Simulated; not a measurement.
# KF3Co, r2SCAN0: a self-consistent calculation at fixed positions

Program: an electronic-structure code (development build), plane waves with its own PAW datasets. The cell is strained, with displaced atoms. It was generated, and needn't be a real material.

## Input

Lengths are in Å, energies in eV and positions fractional. Keys for the starting density, mixing and convergence are left out.

```yaml
crystal:
  lattice:
    - [3.934076, -0.089107, 0.140836]
    - [-0.089107, 4.069657, -0.065744]
    - [0.140836, -0.065744, 3.999372]
  atoms:
    - { symbol: K, position: [0.030164, 0.987425, 0.013202] }
    - { symbol: F, position: [0.028113, 0.518737, 0.530868] }
    - { symbol: F, position: [0.523607, 0.007023, 0.507972] }
    - { symbol: F, position: [0.557397, 0.482059, 0.006152] }
    - { symbol: Co, position: [0.495406, 0.501773, 0.497349], spin: 3.0 }
kpoints:
  mp_grid: { grid: [3, 3, 3], shift: [0, 0, 0] }
magnetization:
  spin_polarized: true
scf:
  occupations: { method: fermi_dirac, width: 0.0194 }
hamiltonian:
  pseudopotentials: { kind: paw }
  xc: r2scan0
basis:
  ecutwfc: 500
```

## Result

The hybrid ran on the mesh above. Its free energy and density were then corrected to a 5×5×5 mesh, by adding the change that an r2SCAN run showed between the two meshes.

- Free energy: -9104.9367 eV per cell, -1820.9873 eV per atom (its zero depends on the PAW datasets)
- Valence electrons: 47
- k-points at the start of the run: 14
- Spin: collinear
- Total spin moment of the cell: about 3.0 μB

Electrons near each atom are the smooth valence density's integral over a sphere (radii in Å: K 1.40, F 0.96, Co 1.39). The spheres may overlap, only waves up to 11 Å⁻¹ are summed, and the values aren't ionic charges. The spin moments are the program's own, from other spheres that don't overlap.

| Atom | Electrons | Spin moment, μB |
|---|---|---|
| K 1 | 7.84 | 0.00 |
| F 2 | 6.83 | 0.06 |
| F 3 | 6.80 | 0.05 |
| F 4 | 6.80 | 0.06 |
| Co 5 | 16.68 | 2.57 |

Long-wave Fourier components of the smooth valence density, as its integral over the cell times exp(-iG·r), in electrons:

| h k l | d, Å | Re | Im |
|---|---|---|---|
| 0 1 0 | 4.065 | -13.8 | 0.41 |
| 0 0 1 | 3.990 | -13.7 | 0.52 |
| 1 0 0 | 3.924 | -13.6 | 0.45 |
| 1 0 1 | 2.901 | 12.2 | 2.29 |
| 0 1 -1 | 2.892 | 11.6 | 0.00 |
| 1 -1 0 | 2.886 | 10.8 | -2.39 |
| 0 1 1 | 2.806 | 11.2 | -1.49 |
| 1 1 0 | 2.765 | 11.4 | 0.96 |
| 1 0 -1 | 2.705 | 11.3 | 0.72 |
| 1 -1 1 | 2.424 | 6.37 | -6.36 |
| 1 1 1 | 2.304 | 5.93 | -5.70 |
| 1 -1 -1 | 2.261 | 6.16 | -2.47 |
| 1 1 -1 | 2.243 | 6.43 | -2.16 |
| 0 2 0 | 2.033 | 24.8 | -0.16 |

This state isn't known to be the ground state. A hybrid can settle in a wrong state on a partly filled d or f shell, so these values are doubtful.
